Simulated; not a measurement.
# Ge2ZrHoS2, PBE: a self-consistent calculation at fixed positions

Program: an electronic-structure code (development build), plane waves with its own PAW datasets. The cell is a crystal's, with a point defect. It was generated, and needn't be a real material.

## Input

Lengths are in Å, energies in eV and positions fractional. Keys for the starting density, mixing and convergence are left out.

```yaml
crystal:
  lattice:
    - [3.797597, 0.026554, -0.013487]
    - [0.026554, 3.782584, 0.008673]
    - [-0.029889, 0.01922, 8.565601]
  atoms:
    - { symbol: Ge, position: [0.004037, 0.993388, 0.997333] }
    - { symbol: Ge, position: [0.496964, 0.514582, 0.995012] }
    - { symbol: Zr, position: [0.990568, 0.503389, 0.285217] }
    - { symbol: Ho, position: [0.498273, 0.00279, 0.717775] }
    - { symbol: S, position: [0.982689, 0.506617, 0.616357] }
    - { symbol: S, position: [0.483287, 0.008958, 0.377595] }
kpoints:
  mp_grid: { grid: [5, 5, 2], shift: [0.0, 0.0, 0.5] }
magnetization:
  spin_polarized: false
scf:
  occupations: { method: fermi_dirac }
  lower_state_search: "off"
hamiltonian:
  pseudopotentials: { kind: paw }
  xc: pbe
basis:
  ecutwfc: 420
```

## Result

- Free energy: -25901.6892 eV per cell, -4316.9482 eV per atom (its zero depends on the PAW datasets)
- Energy extrapolated to zero smearing: -25901.3301 eV per cell
- Valence electrons: 73
- k-points at the start of the run: 25
- Spin: not polarised

Electrons near each atom are the smooth valence density's integral over a sphere (radii in Å: Ge 1.40, Zr 1.40, Ho 1.40, S 1.32). The spheres may overlap, only waves up to 11 Å⁻¹ are summed, and the values aren't ionic charges.

| Atom | Electrons |
|---|---|
| Ge 1 | 12.98 |
| Ge 2 | 12.98 |
| Zr 3 | 9.80 |
| Ho 4 | 18.99 |
| S 5 | 5.37 |
| S 6 | 5.33 |

Long-wave Fourier components of the smooth valence density, as its integral over the cell times exp(-iG·r), in electrons:

| h k l | d, Å | Re | Im |
|---|---|---|---|
| 0 0 1 | 8.565 | 12.2 | 9.21 |
| 0 0 2 | 4.283 | 0.88 | -1.99 |
| 1 0 0 | 3.797 | -8.19 | -0.20 |
| 0 1 0 | 3.782 | 8.20 | 1.28 |
| 1 0 -1 | 3.481 | 1.31 | 16.3 |
| 0 1 1 | 3.466 | -1.21 | 17.9 |
| 1 0 1 | 3.462 | 1.46 | -17.3 |
| 0 1 -1 | 3.454 | -1.47 | -15.0 |
| 0 0 3 | 2.855 | 32.3 | -4.82 |
| 1 0 -2 | 2.851 | 6.91 | -2.95 |
| 0 1 2 | 2.841 | -7.16 | -1.58 |
| 1 0 2 | 2.831 | 7.60 | 1.86 |
| 0 1 -2 | 2.829 | -7.21 | 4.29 |
| 1 1 0 | 2.699 | -3.86 | -0.87 |

This state isn't known to be the ground state.
